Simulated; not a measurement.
# H9Cs3Zn3, r2SCAN: a self-consistent calculation at fixed positions

Program: an electronic-structure code (development build), plane waves with its own PAW datasets. The cell is a known structure type with other elements put in, then strained and with its atoms displaced. It was generated, and needn't be a real material.

## Input

Lengths are in Å, energies in eV and positions fractional. Keys for the starting density, mixing and convergence are left out.

```yaml
crystal:
  lattice:
    - [3.133526, 5.416065, 0.019211]
    - [-3.133864, 5.41626, 0.010153]
    - [-3.122947, 1.825704, 7.444928]
  atoms:
    - { symbol: H, position: [0.678684, 0.018637, 0.679129] }
    - { symbol: H, position: [0.317637, 0.020759, 0.675757] }
    - { symbol: H, position: [0.651462, 0.591626, 0.680695] }
    - { symbol: H, position: [0.707735, 0.041211, 0.310704] }
    - { symbol: H, position: [0.318707, 0.94692, 0.324665] }
    - { symbol: H, position: [0.323139, 0.393773, 0.349618] }
    - { symbol: H, position: [0.480023, 0.526896, 0.991101] }
    - { symbol: H, position: [0.022584, 0.467303, 0.003238] }
    - { symbol: H, position: [0.529558, 0.990409, 0.014197] }
    - { symbol: Cs, position: [0.017024, 0.023287, 0.005277] }
    - { symbol: Cs, position: [0.162166, 0.622148, 0.615388] }
    - { symbol: Cs, position: [0.784856, 0.456448, 0.354404] }
    - { symbol: Zn, position: [0.493631, 0.012898, 0.50837] }
    - { symbol: Zn, position: [0.374133, 0.217167, 0.1174] }
    - { symbol: Zn, position: [0.615916, 0.754996, 0.848417] }
kpoints:
  mp_grid: { grid: [4, 4, 3], shift: [0.5, 0.5, 0.0] }
magnetization:
  spin_polarized: false
scf:
  occupations: { method: fermi_dirac, width: 0.0373 }
  lower_state_search: "off"
hamiltonian:
  pseudopotentials: { kind: paw }
  xc: r2scan
basis:
  ecutwfc: 500
```

## Result

- Free energy: -27178.3568 eV per cell, -1811.8905 eV per atom (its zero depends on the PAW datasets)
- Energy extrapolated to zero smearing: -27178.3568 eV per cell
- Valence electrons: 72
- k-points at the start of the run: 24
- Spin: not polarised

Electrons near each atom are the smooth valence density's integral over a sphere (radii in Å: H 0.66, Cs 1.40, Zn 1.40). The spheres may overlap, only waves up to 11 Å⁻¹ are summed, and the values aren't ionic charges.

| Atom | Electrons |
|---|---|
| H 1 | 0.65 |
| H 2 | 0.68 |
| H 3 | 0.62 |
| H 4 | 0.61 |
| H 5 | 0.61 |
| H 6 | 0.62 |
| H 7 | 0.58 |
| H 8 | 0.61 |
| H 9 | 0.62 |
| Cs 10 | 6.71 |
| Cs 11 | 6.71 |
| Cs 12 | 6.71 |
| Zn 13 | 11.22 |
| Zn 14 | 11.01 |
| Zn 15 | 11.09 |

Long-wave Fourier components of the smooth valence density, as its integral over the cell times exp(-iG·r), in electrons:

| h k l | d, Å | Re | Im |
|---|---|---|---|
| 0 0 1 | 7.444 | 1.19 | 0.95 |
| 1 0 0 | 5.278 | -18.5 | -0.93 |
| 0 1 1 | 5.272 | -17.7 | -2.80 |
| 1 1 0 | 5.257 | -20.9 | -3.00 |
| 1 1 1 | 4.884 | 6.90 | -3.23 |
| 0 1 0 | 4.879 | 9.91 | 0.73 |
| 1 0 -1 | 4.869 | 7.46 | 0.18 |
| 1 0 1 | 3.901 | -2.05 | -2.47 |
| 0 1 2 | 3.891 | -1.01 | -9.14 |
| 1 1 -1 | 3.877 | -1.06 | -1.94 |
| 0 0 2 | 3.722 | 10.2 | -1.78 |
| 1 1 2 | 3.455 | 12.9 | 5.94 |
| 0 1 -1 | 3.448 | 15.6 | -2.53 |
| 1 0 -2 | 3.439 | 14.5 | -4.78 |

This state isn't known to be the ground state.
